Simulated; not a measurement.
# Ho4I4Br4, r2SCAN: a self-consistent calculation at fixed positions

Program: an electronic-structure code (development build), plane waves with its own PAW datasets. The cell is a known structure type with other elements put in, then strained and with its atoms displaced. It was generated, and needn't be a real material.

## Input

Lengths are in Å, energies in eV and positions fractional. Keys for the starting density, mixing and convergence are left out.

```yaml
crystal:
  lattice:
    - [8.484371, -0.264446, -0.066442]
    - [-0.14973, 4.472655, -0.101101]
    - [-0.077765, -0.208989, 9.82566]
  atoms:
    - { symbol: Ho, position: [0.745347, 0.788933, 0.353216] }
    - { symbol: Ho, position: [0.788669, 0.136914, 0.858753] }
    - { symbol: Ho, position: [0.23992, 0.731273, 0.148948] }
    - { symbol: Ho, position: [0.24795, 0.207113, 0.630878] }
    - { symbol: I, position: [0.01675, 0.210009, 0.315923] }
    - { symbol: I, position: [0.486983, 0.817474, 0.842218] }
    - { symbol: I, position: [0.524631, 0.171349, 0.141369] }
    - { symbol: I, position: [0.970609, 0.758124, 0.647733] }
    - { symbol: Br, position: [0.645416, 0.243706, 0.57252] }
    - { symbol: Br, position: [0.866425, 0.719983, 0.070567] }
    - { symbol: Br, position: [0.149711, 0.26052, 0.930218] }
    - { symbol: Br, position: [0.373666, 0.7602, 0.426275] }
kpoints:
  mp_grid: { grid: [2, 4, 2], shift: [0.0, 0.0, 0.0] }
magnetization:
  spin_polarized: false
scf:
  occupations: { method: fermi_dirac }
  lower_state_search: standard
hamiltonian:
  pseudopotentials: { kind: paw }
  xc: r2scan
basis:
  ecutwfc: 500
```

## Result

- Free energy: -86616.2459 eV per cell, -7218.0205 eV per atom (its zero depends on the PAW datasets)
- Energy extrapolated to zero smearing: -86615.4214 eV per cell
- Valence electrons: 180
- k-points at the start of the run: 12
- Spin: not polarised

Electrons near each atom are the smooth valence density's integral over a sphere (radii in Å: Ho 1.40, I 1.40, Br 1.40). The spheres may overlap, only waves up to 11 Å⁻¹ are summed, and the values aren't ionic charges.

| Atom | Electrons |
|---|---|
| Ho 1 | 18.89 |
| Ho 2 | 18.92 |
| Ho 3 | 18.89 |
| Ho 4 | 18.86 |
| I 5 | 15.20 |
| I 6 | 15.21 |
| I 7 | 15.19 |
| I 8 | 15.20 |
| Br 9 | 6.15 |
| Br 10 | 6.18 |
| Br 11 | 6.16 |
| Br 12 | 6.16 |

Long-wave Fourier components of the smooth valence density, as its integral over the cell times exp(-iG·r), in electrons:

| h k l | d, Å | Re | Im |
|---|---|---|---|
| 0 0 1 | 9.817 | 1.76 | -2.78 |
| 1 0 0 | 8.470 | 5.06 | 1.96 |
| 1 0 -1 | 6.471 | -13.8 | 0.49 |
| 1 0 1 | 6.357 | -16.5 | 1.07 |
| 0 0 2 | 4.909 | -23.3 | -4.04 |
| 0 1 0 | 4.463 | 32.5 | 4.77 |
| 1 0 -2 | 4.280 | 40.5 | -0.79 |
| 2 0 0 | 4.235 | -16.8 | 4.60 |
| 1 0 2 | 4.214 | -51.2 | -1.72 |
| 0 1 -1 | 4.133 | -10.5 | -7.74 |
| 1 -1 0 | 4.059 | -1.59 | 14.5 |
| 0 1 1 | 3.996 | 17.8 | 6.74 |
| 2 0 -1 | 3.914 | 14.9 | 0.22 |
| 2 0 1 | 3.863 | -6.94 | 2.74 |

This state isn't known to be the ground state.
